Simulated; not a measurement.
# Rh4Ho2, r2SCAN +U: a self-consistent calculation at fixed positions

Program: an electronic-structure code (development build), plane waves with its own PAW datasets. The cell is a slab in vacuum. It was generated, and needn't be a real material.

## Input

Lengths are in Å, energies in eV and positions fractional. Keys for the starting density, mixing and convergence are left out.

```yaml
crystal:
  lattice:
    - [5.333968, 0.0, 0.0]
    - [-2.531151, 4.442625, 0.0]
    - [0.0, 0.0, 20.34863774]
  atoms:
    - { symbol: Rh, position: [0.789975, 0.653886, 0.41771838], spin: 1.0 }
    - { symbol: Rh, position: [0.321698, 0.244082, 0.42116518], spin: 1.0 }
    - { symbol: Rh, position: [0.365126, 0.684752, 0.42085797], spin: 1.0 }
    - { symbol: Rh, position: [0.289215, 0.857115, 0.53953165], spin: 1.0 }
    - { symbol: Ho, position: [0.9046, 0.199769, 0.50568022], spin: 4.0 }
    - { symbol: Ho, position: [0.501478, 0.548678, 0.58228162], spin: 4.0 }
kpoints:
  mp_grid: { grid: [4, 4, 1], shift: [0.5, 0.5, 0.0] }
magnetization:
  spin_polarized: true
scf:
  occupations: { method: fermi_dirac }
hamiltonian:
  pseudopotentials: { kind: paw }
  xc: r2scan
  hubbard:
    projectors: all-electron-ortho-atomic
    sites:
      - { species: Ho, l: f, u: 8.11, j: 0.69 }
      - { species: Rh, l: d, u: 1.51, j: 0.74 }
efield:
  axis: 3
  dipole_correction: true
basis:
  ecutwfc: 500
```

## Result

- Free energy: -48319.8081 eV per cell, -8053.3013 eV per atom (its zero depends on the PAW datasets)
- Energy extrapolated to zero smearing: -48319.7409 eV per cell
- Valence electrons: 110
- k-points at the start of the run: 8
- Spin: collinear
- Total spin moment of the cell: about 10.3 μB

Electrons near each atom are the smooth valence density's integral over a sphere (radii in Å: Rh 1.40, Ho 1.40). The spheres may overlap, only waves up to 11 Å⁻¹ are summed, and the values aren't ionic charges. The spin moments are the program's own, from other spheres that don't overlap.

| Atom | Electrons | Spin moment, μB |
|---|---|---|
| Rh 1 | 16.27 | 0.64 |
| Rh 2 | 16.58 | 0.51 |
| Rh 3 | 16.56 | 0.59 |
| Rh 4 | 16.25 | -0.25 |
| Ho 5 | 18.75 | 4.05 |
| Ho 6 | 18.76 | 4.09 |

Long-wave Fourier components of the smooth valence density, as its integral over the cell times exp(-iG·r), in electrons:

| h k l | d, Å | Re | Im |
|---|---|---|---|
| 0 0 1 | 20.349 | -99.2 | -9.26 |
| 0 0 2 | 10.174 | 70.6 | 14.9 |
| 0 0 3 | 6.783 | -33.4 | -14.8 |
| 0 0 4 | 5.087 | -1.38 | 8.93 |
| 1 0 0 | 4.635 | -17.9 | -13.4 |
| 1 0 1 | 4.519 | 13.0 | 8.89 |
| 1 0 -1 | 4.519 | 15.4 | 14.8 |
| 1 -1 0 | 4.511 | 13.8 | 10.8 |
| 0 1 0 | 4.443 | -14.5 | 10.1 |
| 1 -1 1 | 4.404 | -13.8 | -13.8 |
| 1 -1 -1 | 4.404 | -6.48 | -7.84 |
| 0 1 1 | 4.340 | 11.5 | -6.86 |
| 0 1 -1 | 4.340 | 10.7 | -8.51 |
| 1 0 2 | 4.218 | -2.55 | -2.65 |

This state isn't known to be the ground state. An open f shell has many self-consistent states, and a run often ends in a higher one.
